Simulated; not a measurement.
# Os, a composed functional: a self-consistent calculation at fixed positions

Program: an electronic-structure code (development build), plane waves with its own PAW datasets. The cell is a known structure type with other elements put in, at an estimated volume. It was generated, and needn't be a real material.

## Input

Lengths are in Å, energies in eV and positions fractional. Keys for the starting density, mixing and convergence are left out.

```yaml
crystal:
  lattice:
    - [0.0, 1.911808, 1.911808]
    - [1.911808, 0.0, 1.911808]
    - [1.911808, 1.911808, 0.0]
  atoms:
    - { symbol: Os, position: [0.0, 0.0, 0.0] }
kpoints:
  mp_grid: { grid: [8, 8, 8], shift: [0.0, 0.0, 0.0] }
magnetization:
  spin_polarized: false
scf:
  occupations: { method: fermi_dirac }
  lower_state_search: "off"
hamiltonian:
  pseudopotentials: { kind: paw }
  xc: { exchange: { rpbe: 0.28, rpw86: 0.72 }, correlation: pbe }
basis:
  ecutwfc: 420
```

## Result

- Free energy: -11442.4623 eV per cell, -11442.4623 eV per atom (its zero depends on the PAW datasets)
- Energy extrapolated to zero smearing: -11442.4466 eV per cell
- Valence electrons: 16
- k-points at the start of the run: 29
- Spin: not polarised

Electrons near each atom are the smooth valence density's integral over a sphere (radii in Å: Os 1.40). The spheres may overlap, only waves up to 11 Å⁻¹ are summed, and the values aren't ionic charges.

| Atom | Electrons |
|---|---|
| Os 1 | 15.20 |

Long-wave Fourier components of the smooth valence density, as its integral over the cell times exp(-iG·r), in electrons:

| h k l | d, Å | Re | Im |
|---|---|---|---|
| 0 1 0 | 2.208 | 6.01 | 0.00 |
| 1 0 0 | 2.208 | 6.01 | 0.00 |
| 1 1 1 | 2.208 | 6.01 | 0.00 |
| 0 0 1 | 2.208 | 6.01 | 0.00 |
| 0 1 1 | 1.912 | 4.62 | 0.00 |
| 1 0 1 | 1.912 | 4.62 | 0.00 |
| 1 1 0 | 1.912 | 4.62 | 0.00 |
| 0 1 -1 | 1.352 | 1.84 | 0.00 |
| 1 0 -1 | 1.352 | 1.84 | 0.00 |
| 1 1 2 | 1.352 | 1.84 | 0.00 |
| 1 2 1 | 1.352 | 1.84 | 0.00 |
| 1 -1 0 | 1.352 | 1.84 | 0.00 |
| 2 1 1 | 1.352 | 1.84 | 0.00 |
| 0 1 2 | 1.153 | 0.86 | 0.00 |

This state isn't known to be the ground state.
